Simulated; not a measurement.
# Zn2Ag4Ge4S2, PBE: a self-consistent calculation at fixed positions

Program: an electronic-structure code (development build), plane waves with its own PAW datasets. The cell is a known structure type with other elements put in, then strained and with its atoms displaced. It was generated, and needn't be a real material.

## Input

Lengths are in Å, energies in eV and positions fractional. Keys for the starting density, mixing and convergence are left out.

```yaml
crystal:
  lattice:
    - [-0.084721, 6.387825, -0.088717]
    - [6.080248, -3.272418, -0.161849]
    - [0.211604, 0.08436, -6.224023]
  atoms:
    - { symbol: Zn, position: [0.03581, 0.014863, 0.065862] }
    - { symbol: Zn, position: [0.983113, 0.990223, 0.576832] }
    - { symbol: Ag, position: [0.494428, 0.63435, 0.229332] }
    - { symbol: Ag, position: [0.496339, 0.33461, 0.766489] }
    - { symbol: Ag, position: [0.832377, 0.329257, 0.234588] }
    - { symbol: Ag, position: [0.148125, 0.662938, 0.736093] }
    - { symbol: Ge, position: [0.421166, 0.270127, 0.324199] }
    - { symbol: Ge, position: [0.581758, 0.676128, 0.837331] }
    - { symbol: Ge, position: [0.12539, 0.703154, 0.315804] }
    - { symbol: Ge, position: [0.884136, 0.318421, 0.839749] }
    - { symbol: S, position: [0.75169, 0.001741, 0.33225] }
    - { symbol: S, position: [0.259199, 0.020735, 0.764821] }
kpoints:
  mp_grid: { grid: [3, 3, 3], shift: [0.5, 0.0, 0.5] }
magnetization:
  spin_polarized: false
scf:
  occupations: { method: fermi_dirac }
  lower_state_search: "off"
hamiltonian:
  pseudopotentials: { kind: paw }
  xc: pbe
basis:
  ecutwfc: 420
```

## Result

- Free energy: -55975.6443 eV per cell, -4664.6370 eV per atom (its zero depends on the PAW datasets)
- Energy extrapolated to zero smearing: -55975.5458 eV per cell
- Valence electrons: 168
- k-points at the start of the run: 14
- Spin: not polarised

Electrons near each atom are the smooth valence density's integral over a sphere (radii in Å: Zn 1.40, Ag 1.40, Ge 1.40, S 1.32). The spheres may overlap, only waves up to 11 Å⁻¹ are summed, and the values aren't ionic charges.

| Atom | Electrons |
|---|---|
| Zn 1 | 11.23 |
| Zn 2 | 11.66 |
| Ag 3 | 18.29 |
| Ag 4 | 18.80 |
| Ag 5 | 18.52 |
| Ag 6 | 18.44 |
| Ge 7 | 12.85 |
| Ge 8 | 13.02 |
| Ge 9 | 12.75 |
| Ge 10 | 13.08 |
| S 11 | 5.72 |
| S 12 | 6.27 |

Long-wave Fourier components of the smooth valence density, as its integral over the cell times exp(-iG·r), in electrons:

| h k l | d, Å | Re | Im |
|---|---|---|---|
| 0 0 1 | 6.211 | 5.08 | -0.04 |
| 0 1 0 | 6.026 | -21.7 | -3.95 |
| 1 -1 0 | 5.707 | 2.80 | -7.39 |
| 1 0 0 | 5.578 | 1.83 | -1.39 |
| 0 1 1 | 4.481 | -9.03 | -4.56 |
| 1 0 1 | 4.273 | 5.00 | 11.9 |
| 1 -1 -1 | 4.217 | -7.84 | 6.65 |
| 1 -1 1 | 4.188 | 13.0 | 10.2 |
| 0 1 -1 | 4.184 | -4.45 | -1.97 |
| 1 0 -1 | 4.037 | -10.3 | 7.21 |
| 1 -2 0 | 3.443 | 46.6 | -5.16 |
| 1 1 0 | 3.358 | 48.5 | 0.39 |
| 2 -1 0 | 3.192 | -57.6 | 0.72 |
| 0 0 2 | 3.106 | -65.1 | 16.9 |

This state isn't known to be the ground state.
